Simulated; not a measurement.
# Ga6Hf4, PBE: a self-consistent calculation at fixed positions

Program: an electronic-structure code (development build), plane waves with its own PAW datasets. The cell is strained, with displaced atoms. It was generated, and needn't be a real material.

## Input

Lengths are in Å, energies in eV and positions fractional. Keys for the starting density, mixing and convergence are left out.

```yaml
crystal:
  lattice:
    - [-4.627163, -0.009367, 2.672644]
    - [4.640396, -0.049538, 2.69538]
    - [-0.022501, 6.740401, 2.61065]
  atoms:
    - { symbol: Ga, position: [0.622625, 0.609682, 0.011205] }
    - { symbol: Ga, position: [0.377548, 0.892713, 0.501779] }
    - { symbol: Hf, position: [0.793516, 0.159964, 0.107799] }
    - { symbol: Hf, position: [0.232619, 0.872354, 0.904441] }
    - { symbol: Hf, position: [0.867113, 0.012482, 0.60432] }
    - { symbol: Hf, position: [0.644662, 0.481337, 0.346239] }
    - { symbol: Ga, position: [0.18653, 0.571547, 0.236005] }
    - { symbol: Ga, position: [0.796142, 0.455147, 0.741851] }
    - { symbol: Ga, position: [0.335135, 0.435426, 0.748019] }
    - { symbol: Ga, position: [0.126413, 0.034827, 0.234484] }
kpoints:
  mp_grid: { grid: [4, 4, 3], shift: [0.5, 0.0, 0.0] }
magnetization:
  spin_polarized: false
scf:
  occupations: { method: fermi_dirac }
  lower_state_search: "off"
hamiltonian:
  pseudopotentials: { kind: paw }
  xc: pbe
basis:
  ecutwfc: 420
```

## Result

- Free energy: -85585.9072 eV per cell, -8558.5907 eV per atom (its zero depends on the PAW datasets)
- Energy extrapolated to zero smearing: -85585.8365 eV per cell
- Valence electrons: 182
- k-points at the start of the run: 24
- Spin: not polarised

Electrons near each atom are the smooth valence density's integral over a sphere (radii in Å: Ga 1.40, Hf 1.40). The spheres may overlap, only waves up to 11 Å⁻¹ are summed, and the values aren't ionic charges.

| Atom | Electrons |
|---|---|
| Ga 1 | 12.57 |
| Ga 2 | 12.33 |
| Hf 3 | 24.18 |
| Hf 4 | 24.13 |
| Hf 5 | 24.00 |
| Hf 6 | 24.24 |
| Ga 7 | 12.59 |
| Ga 8 | 12.43 |
| Ga 9 | 12.37 |
| Ga 10 | 12.56 |

Long-wave Fourier components of the smooth valence density, as its integral over the cell times exp(-iG·r), in electrons:

| h k l | d, Å | Re | Im |
|---|---|---|---|
| 0 0 1 | 6.769 | 7.21 | -7.16 |
| 1 -1 0 | 4.634 | 0.06 | -5.36 |
| 0 1 0 | 4.433 | 6.85 | 1.86 |
| 1 0 0 | 4.404 | 3.11 | 15.3 |
| 0 1 1 | 4.370 | -10.5 | 12.8 |
| 1 0 1 | 4.365 | 14.4 | -7.04 |
| 1 -1 1 | 3.839 | -17.8 | -2.26 |
| 1 -1 -1 | 3.808 | -13.8 | -4.45 |
| 0 0 2 | 3.384 | -10.2 | -7.81 |
| 0 1 -1 | 3.278 | 9.27 | -7.62 |
| 1 0 -1 | 3.257 | -5.99 | -11.5 |
| 1 0 2 | 3.210 | 19.6 | -16.3 |
| 0 1 2 | 3.203 | 9.35 | -12.3 |
| 1 -1 2 | 2.744 | 38.6 | 4.16 |

This state isn't known to be the ground state.
